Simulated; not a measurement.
# Te4Ce2, r2SCAN: a self-consistent calculation at fixed positions

Program: an electronic-structure code (development build), plane waves with its own PAW datasets. The cell matches entry 9008336 of the Crystallography Open Database, at 1.029 times its volume per atom.

## Input

Lengths are in Å, energies in eV and positions fractional. Keys for the starting density, mixing and convergence are left out.

```yaml
crystal:
  lattice:
    - [4.563309, 0.0, 0.0]
    - [0.0, 4.563309, 0.0]
    - [0.0, 0.0, 9.207384]
  atoms:
    - { symbol: Te, position: [0.0, 0.0, 0.0] }
    - { symbol: Te, position: [0.5, 0.5, 0.0] }
    - { symbol: Te, position: [0.5, 0.0, 0.625] }
    - { symbol: Te, position: [0.0, 0.5, 0.375] }
    - { symbol: Ce, position: [0.5, 0.0, 0.26] }
    - { symbol: Ce, position: [0.0, 0.5, 0.74] }
kpoints:
  mp_grid: { grid: [4, 4, 2], shift: [0.5, 0.5, 0.5] }
magnetization:
  spin_polarized: false
scf:
  occupations: { method: cold, width: 0.0788 }
  lower_state_search: standard
hamiltonian:
  pseudopotentials: { kind: paw }
  xc: r2scan
basis:
  ecutwfc: 500
```

## Result

- Free energy: -41166.7601 eV per cell, -6861.1267 eV per atom (its zero depends on the PAW datasets)
- Energy extrapolated to zero smearing: -41166.7574 eV per cell
- Valence electrons: 88
- k-points at the start of the run: 3
- Spin: not polarised

Electrons near each atom are the smooth valence density's integral over a sphere (radii in Å: Te 1.40, Ce 1.40). The spheres may overlap, only waves up to 11 Å⁻¹ are summed, and the values aren't ionic charges.

| Atom | Electrons |
|---|---|
| Te 1 | 14.14 |
| Te 2 | 14.14 |
| Te 3 | 14.17 |
| Te 4 | 14.17 |
| Ce 5 | 9.20 |
| Ce 6 | 9.20 |

Long-wave Fourier components of the smooth valence density, as its integral over the cell times exp(-iG·r), in electrons:

| h k l | d, Å | Re | Im |
|---|---|---|---|
| 0 0 1 | 9.207 | 7.38 | 0.00 |
| 0 0 2 | 4.604 | 9.90 | 0.00 |
| 0 1 1 | 4.089 | 0.00 | 3.16 |
| 0 1 -1 | 4.089 | 0.00 | -3.16 |
| 1 0 1 | 4.089 | 0.00 | -3.16 |
| 1 0 -1 | 4.089 | 0.00 | 3.16 |
| 0 1 2 | 3.241 | 0.00 | -18.9 |
| 0 1 -2 | 3.241 | 0.00 | 18.9 |
| 1 0 2 | 3.241 | 0.00 | 18.9 |
| 1 0 -2 | 3.241 | 0.00 | -18.9 |
| 1 1 0 | 3.227 | -10.2 | 0.00 |
| 1 -1 0 | 3.227 | -10.2 | 0.00 |
| 0 0 3 | 3.069 | 34.2 | 0.00 |
| 1 1 1 | 3.045 | 33.1 | 0.00 |

This state isn't known to be the ground state.
